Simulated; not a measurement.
# KCd4Sb2, PBE: a self-consistent calculation at fixed positions

Program: an electronic-structure code (development build), plane waves with its own PAW datasets. The cell is a crystal's, with a point defect. It was generated, and needn't be a real material.

## Input

Lengths are in Å, energies in eV and positions fractional. Keys for the starting density, mixing and convergence are left out.

```yaml
crystal:
  lattice:
    - [4.66751, -0.050897, -0.032076]
    - [-2.377833, 4.049906, -0.001452]
    - [-2.435343, 1.312223, 12.591238]
  atoms:
    - { symbol: K, position: [0.528659, 0.511741, 0.507189] }
    - { symbol: Cd, position: [0.076518, 0.915118, 0.266461] }
    - { symbol: Cd, position: [0.882322, 0.0852, 0.734098] }
    - { symbol: Cd, position: [0.335651, 0.72902, 0.905697] }
    - { symbol: Cd, position: [0.68623, 0.305266, 0.093488] }
    - { symbol: Sb, position: [0.220728, 0.748274, 0.691149] }
    - { symbol: Sb, position: [0.764746, 0.200237, 0.310391] }
kpoints:
  mp_grid: { grid: [5, 5, 2], shift: [0.5, 0.0, 0.0] }
magnetization:
  spin_polarized: false
scf:
  occupations: { method: fermi_dirac }
  lower_state_search: "off"
hamiltonian:
  pseudopotentials: { kind: paw }
  xc: pbe
basis:
  ecutwfc: 420
```

## Result

- Free energy: -47524.3731 eV per cell, -6789.1962 eV per atom (its zero depends on the PAW datasets)
- Energy extrapolated to zero smearing: -47524.3438 eV per cell
- Valence electrons: 119
- k-points at the start of the run: 26
- Spin: not polarised

Electrons near each atom are the smooth valence density's integral over a sphere (radii in Å: K 1.40, Cd 1.40, Sb 1.40). The spheres may overlap, only waves up to 11 Å⁻¹ are summed, and the values aren't ionic charges.

| Atom | Electrons |
|---|---|
| K 1 | 7.84 |
| Cd 2 | 18.80 |
| Cd 3 | 18.81 |
| Cd 4 | 18.61 |
| Cd 5 | 18.60 |
| Sb 6 | 13.29 |
| Sb 7 | 13.26 |

Long-wave Fourier components of the smooth valence density, as its integral over the cell times exp(-iG·r), in electrons:

| h k l | d, Å | Re | Im |
|---|---|---|---|
| 0 0 1 | 12.580 | 9.28 | 0.52 |
| 0 0 2 | 6.290 | -33.1 | -0.30 |
| 0 0 3 | 4.193 | 17.4 | 0.48 |
| 1 -1 -1 | 4.056 | 14.1 | 3.44 |
| 0 1 0 | 4.005 | 16.6 | 1.79 |
| 1 -1 0 | 3.978 | -25.5 | 2.52 |
| 1 0 0 | 3.970 | 8.16 | 5.52 |
| 0 1 1 | 3.928 | -24.5 | -1.64 |
| 1 0 -1 | 3.925 | -27.0 | 2.04 |
| 1 -1 -2 | 3.752 | 16.4 | -4.17 |
| 0 1 -1 | 3.713 | 16.0 | 1.66 |
| 1 0 1 | 3.660 | 7.72 | -3.31 |
| 1 -1 1 | 3.575 | -50.8 | -5.48 |
| 1 0 -2 | 3.558 | -50.7 | -0.26 |

This state isn't known to be the ground state.
